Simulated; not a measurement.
# Ga2Pd2, a composed functional: a self-consistent calculation at fixed positions

Program: an electronic-structure code (development build), plane waves with its own PAW datasets. The cell is a known structure type with other elements put in, at an estimated volume. It was generated, and needn't be a real material.

## Input

Lengths are in Å, energies in eV and positions fractional. Keys for the starting density, mixing and convergence are left out.

```yaml
crystal:
  lattice:
    - [3.68709662, 0.0, 0.0]
    - [0.0, 3.68709662, 0.0]
    - [0.0, 0.0, 4.65806947]
  atoms:
    - { symbol: Ga, position: [0.0, 0.0, 0.0] }
    - { symbol: Ga, position: [0.5, 0.5, 0.0] }
    - { symbol: Pd, position: [0.0, 0.5, 0.233] }
    - { symbol: Pd, position: [0.5, 0.0, 0.767] }
kpoints:
  mp_grid: { grid: [5, 5, 4], shift: [0.0, 0.0, 0.5] }
magnetization:
  spin_polarized: false
scf:
  occupations: { method: fermi_dirac, width: 0.0193 }
  lower_state_search: "off"
hamiltonian:
  pseudopotentials: { kind: paw }
  xc: { exchange: { rpw86: 0.66, pbe: 0.34 }, correlation: vwn5 }
basis:
  ecutwfc: 420
```

## Result

- Free energy: -21778.4709 eV per cell, -5444.6177 eV per atom (its zero depends on the PAW datasets)
- Energy extrapolated to zero smearing: -21778.4691 eV per cell
- Valence electrons: 62
- k-points at the start of the run: 12
- Spin: not polarised

Electrons near each atom are the smooth valence density's integral over a sphere (radii in Å: Ga 1.40, Pd 1.40). The spheres may overlap, only waves up to 11 Å⁻¹ are summed, and the values aren't ionic charges.

| Atom | Electrons |
|---|---|
| Ga 1 | 13.88 |
| Ga 2 | 13.88 |
| Pd 3 | 18.24 |
| Pd 4 | 18.24 |

Long-wave Fourier components of the smooth valence density, as the integral over the cell of the density times exp(-iG·r), in electrons:

| h k l | d, Å | Re | Im |
|---|---|---|---|
| 0 0 1 | 4.658 | 25.1 | 0.00 |
| 0 1 1 | 2.891 | 0.00 | 22.6 |
| 0 1 -1 | 2.891 | 0.00 | -22.6 |
| 1 0 1 | 2.891 | 0.00 | -22.6 |
| 1 0 -1 | 2.891 | 0.00 | 22.6 |
| 1 1 0 | 2.607 | -3.90 | 0.00 |
| 1 -1 0 | 2.607 | -3.90 | 0.00 |
| 0 0 2 | 2.329 | -2.13 | 0.00 |
| 1 1 1 | 2.275 | 13.3 | 0.00 |
| 1 1 -1 | 2.275 | 13.3 | 0.00 |
| 1 -1 1 | 2.275 | 13.3 | 0.00 |
| 1 -1 -1 | 2.275 | 13.3 | 0.00 |
| 0 1 2 | 1.969 | 0.00 | 3.33 |
| 0 1 -2 | 1.969 | 0.00 | -3.33 |

This state isn't known to be the ground state.
